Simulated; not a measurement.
# MgSr, r2SCAN: a self-consistent calculation at fixed positions

Program: an electronic-structure code (development build), plane waves with its own PAW datasets. The cell is strained, with displaced atoms. It was generated, and needn't be a real material.

## Input

Lengths are in Å, energies in eV and positions fractional. Keys for the starting density, mixing and convergence are left out.

```yaml
crystal:
  lattice:
    - [3.832503, 0.181953, 0.084328]
    - [0.181953, 3.921243, -0.053963]
    - [0.084328, -0.053963, 3.917993]
  atoms:
    - { symbol: Mg, position: [0.029213, 0.913979, 0.973862] }
    - { symbol: Sr, position: [0.462509, 0.423917, 0.582114] }
kpoints:
  mp_grid: { grid: [5, 5, 5], shift: [0.5, 0.5, 0.5] }
magnetization:
  spin_polarized: false
scf:
  occupations: { method: fermi_dirac }
  lower_state_search: "off"
hamiltonian:
  pseudopotentials: { kind: paw }
  xc: r2scan
basis:
  ecutwfc: 500
```

## Result

- Free energy: -5480.7441 eV per cell, -2740.3721 eV per atom (its zero depends on the PAW datasets)
- Energy extrapolated to zero smearing: -5480.7110 eV per cell
- Valence electrons: 20
- k-points at the start of the run: 63
- Spin: not polarised

Electrons near each atom are the smooth valence density's integral over a sphere (radii in Å: Mg 1.40, Sr 1.40). The spheres may overlap, only waves up to 11 Å⁻¹ are summed, and the values aren't ionic charges.

| Atom | Electrons |
|---|---|
| Mg 1 | 8.96 |
| Sr 2 | 8.13 |

Long-wave Fourier components of the smooth valence density, as its integral over the cell times exp(-iG·r), in electrons:

| h k l | d, Å | Re | Im |
|---|---|---|---|
| 0 0 1 | 3.914 | 2.60 | 4.25 |
| 0 1 0 | 3.907 | 1.49 | 1.32 |
| 1 0 0 | 3.817 | 2.02 | -2.79 |
| 1 1 0 | 2.869 | 9.72 | 5.22 |
| 0 1 -1 | 2.808 | 8.66 | 6.04 |
| 1 0 1 | 2.797 | 10.9 | -1.29 |
| 0 1 1 | 2.724 | 9.21 | 4.24 |
| 1 0 -1 | 2.672 | 9.21 | 0.43 |
| 1 -1 0 | 2.610 | 8.69 | -5.32 |
| 1 1 1 | 2.327 | 2.15 | 2.44 |
| 1 1 -1 | 2.301 | 4.96 | -1.87 |
| 1 -1 1 | 2.225 | 2.96 | -1.16 |
| 1 -1 -1 | 2.121 | 1.12 | -5.34 |
| 0 0 2 | 1.957 | 6.53 | -0.04 |

This state isn't known to be the ground state.
